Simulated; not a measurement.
# Pb2Se2O6, PBE: a self-consistent calculation at fixed positions

Program: an electronic-structure code (development build), plane waves with its own PAW datasets. The cell is a known structure type with other elements put in, at an estimated volume. It was generated, and needn't be a real material.

## Input

Lengths are in Å, energies in eV and positions fractional. Keys for the starting density, mixing and convergence are left out.

```yaml
crystal:
  lattice:
    - [4.556706, 0.0, 0.0]
    - [0.0, 5.394209, 0.0]
    - [-1.811789, 0.0, 6.22001]
  atoms:
    - { symbol: Pb, position: [0.6458, 0.25, 0.2806] }
    - { symbol: Pb, position: [0.3542, 0.75, 0.7194] }
    - { symbol: Se, position: [0.0857, 0.75, 0.1756] }
    - { symbol: Se, position: [0.9143, 0.25, 0.8244] }
    - { symbol: O, position: [0.7408, 0.75, 0.1409] }
    - { symbol: O, position: [0.2592, 0.25, 0.8591] }
    - { symbol: O, position: [0.1996, 0.527, 0.3269] }
    - { symbol: O, position: [0.8004, 0.027, 0.6731] }
    - { symbol: O, position: [0.8004, 0.473, 0.6731] }
    - { symbol: O, position: [0.1996, 0.973, 0.3269] }
kpoints:
  mp_grid: { grid: [4, 4, 3], shift: [0.0, 0.5, 0.0] }
magnetization:
  spin_polarized: false
scf:
  occupations: { method: fermi_dirac }
  lower_state_search: "off"
hamiltonian:
  pseudopotentials: { kind: paw }
  xc: pbe
basis:
  ecutwfc: 420
```

## Result

- Free energy: -38146.5642 eV per cell, -3814.6564 eV per atom (its zero depends on the PAW datasets)
- Energy extrapolated to zero smearing: -38146.5642 eV per cell
- Valence electrons: 96
- k-points at the start of the run: 14
- Spin: not polarised

Electrons near each atom are the smooth valence density's integral over a sphere (radii in Å: Pb 1.40, Se 1.40, O 0.95). The spheres may overlap, only waves up to 11 Å⁻¹ are summed, and the values aren't ionic charges.

| Atom | Electrons |
|---|---|
| Pb 1 | 11.71 |
| Pb 2 | 11.71 |
| Se 3 | 19.01 |
| Se 4 | 19.01 |
| O 5 | 5.99 |
| O 6 | 5.99 |
| O 7 | 5.97 |
| O 8 | 5.97 |
| O 9 | 5.97 |
| O 10 | 5.97 |

Long-wave Fourier components of the smooth valence density, as its integral over the cell times exp(-iG·r), in electrons:

| h k l | d, Å | Re | Im |
|---|---|---|---|
| 0 0 1 | 6.220 | 5.06 | 0.00 |
| 1 0 0 | 4.375 | 15.9 | 0.00 |
| 1 0 -1 | 4.169 | 14.6 | 0.00 |
| 0 1 1 | 4.075 | 14.6 | 0.00 |
| 0 1 -1 | 4.075 | -14.6 | 0.00 |
| 1 1 0 | 3.398 | 18.5 | 0.00 |
| 1 -1 0 | 3.398 | -18.5 | 0.00 |
| 1 1 -1 | 3.299 | -31.8 | 0.00 |
| 1 -1 -1 | 3.299 | 31.8 | 0.00 |
| 1 0 1 | 3.184 | 1.05 | 0.00 |
| 0 0 2 | 3.110 | -39.2 | 0.00 |
| 1 0 -2 | 2.955 | -14.9 | 0.00 |
| 1 1 1 | 2.742 | 19.9 | 0.00 |
| 1 -1 1 | 2.742 | -19.9 | 0.00 |

This state isn't known to be the ground state.
